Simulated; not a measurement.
# S4Nb2Sn2, r2SCAN: a self-consistent calculation at fixed positions

Program: an electronic-structure code (development build), plane waves with its own PAW datasets. The cell is strained, with displaced atoms. It was generated, and needn't be a real material.

## Input

Lengths are in Å, energies in eV and positions fractional. Keys for the starting density, mixing and convergence are left out.

```yaml
crystal:
  lattice:
    - [3.325662, -0.008248, -0.054258]
    - [-1.669974, 2.886231, 0.057671]
    - [-0.283535, 0.184287, 17.37657]
  atoms:
    - { symbol: S, position: [0.033008, 0.034632, 0.154348] }
    - { symbol: S, position: [0.964508, 0.975762, 0.662052] }
    - { symbol: S, position: [0.989299, 0.009858, 0.33428] }
    - { symbol: S, position: [0.982024, 0.022948, 0.8341] }
    - { symbol: Nb, position: [0.337238, 0.659303, 0.242339] }
    - { symbol: Nb, position: [0.626108, 0.315662, 0.751279] }
    - { symbol: Sn, position: [0.022109, 0.039254, 0.999585] }
    - { symbol: Sn, position: [0.968805, 0.96875, 0.497759] }
kpoints:
  mp_grid: { grid: [6, 6, 1], shift: [0.0, 0.0, 0.5] }
magnetization:
  spin_polarized: false
scf:
  occupations: { method: gaussian, width: 0.0928 }
  lower_state_search: "off"
hamiltonian:
  pseudopotentials: { kind: paw }
  xc: r2scan
basis:
  ecutwfc: 500
```

## Result

- Free energy: -24835.3520 eV per cell, -3104.4190 eV per atom (its zero depends on the PAW datasets)
- Energy extrapolated to zero smearing: -24835.3436 eV per cell
- Valence electrons: 78
- k-points at the start of the run: 20
- Spin: not polarised

Electrons near each atom are the smooth valence density's integral over a sphere (radii in Å: S 1.32, Nb 1.40, Sn 1.40). The spheres may overlap, only waves up to 11 Å⁻¹ are summed, and the values aren't ionic charges.

| Atom | Electrons |
|---|---|
| S 1 | 5.58 |
| S 2 | 5.53 |
| S 3 | 5.50 |
| S 4 | 5.65 |
| Nb 5 | 11.51 |
| Nb 6 | 11.65 |
| Sn 7 | 12.08 |
| Sn 8 | 12.06 |

Long-wave Fourier components of the smooth valence density, as the integral over the cell of the density times exp(-iG·r), in electrons:

| h k l | d, Å | Re | Im |
|---|---|---|---|
| 0 0 1 | 17.367 | 0.94 | 0.02 |
| 0 0 2 | 8.683 | -7.67 | -0.97 |
| 0 0 3 | 5.789 | -1.65 | -1.21 |
| 0 0 4 | 4.342 | 29.4 | 1.22 |
| 0 0 5 | 3.473 | 1.44 | -0.06 |
| 0 0 6 | 2.894 | 12.9 | 0.67 |
| 1 -1 0 | 2.885 | 20.0 | 1.77 |
| 0 1 0 | 2.882 | 18.8 | -1.56 |
| 1 0 0 | 2.874 | 17.0 | 0.01 |
| 1 -1 -1 | 2.864 | -11.5 | 0.78 |
| 0 1 1 | 2.853 | 10.5 | -2.89 |
| 1 0 -1 | 2.844 | 10.9 | -2.11 |
| 0 1 -1 | 2.833 | -10.8 | -4.60 |
| 1 -1 1 | 2.829 | 11.1 | 1.48 |

This state isn't known to be the ground state.
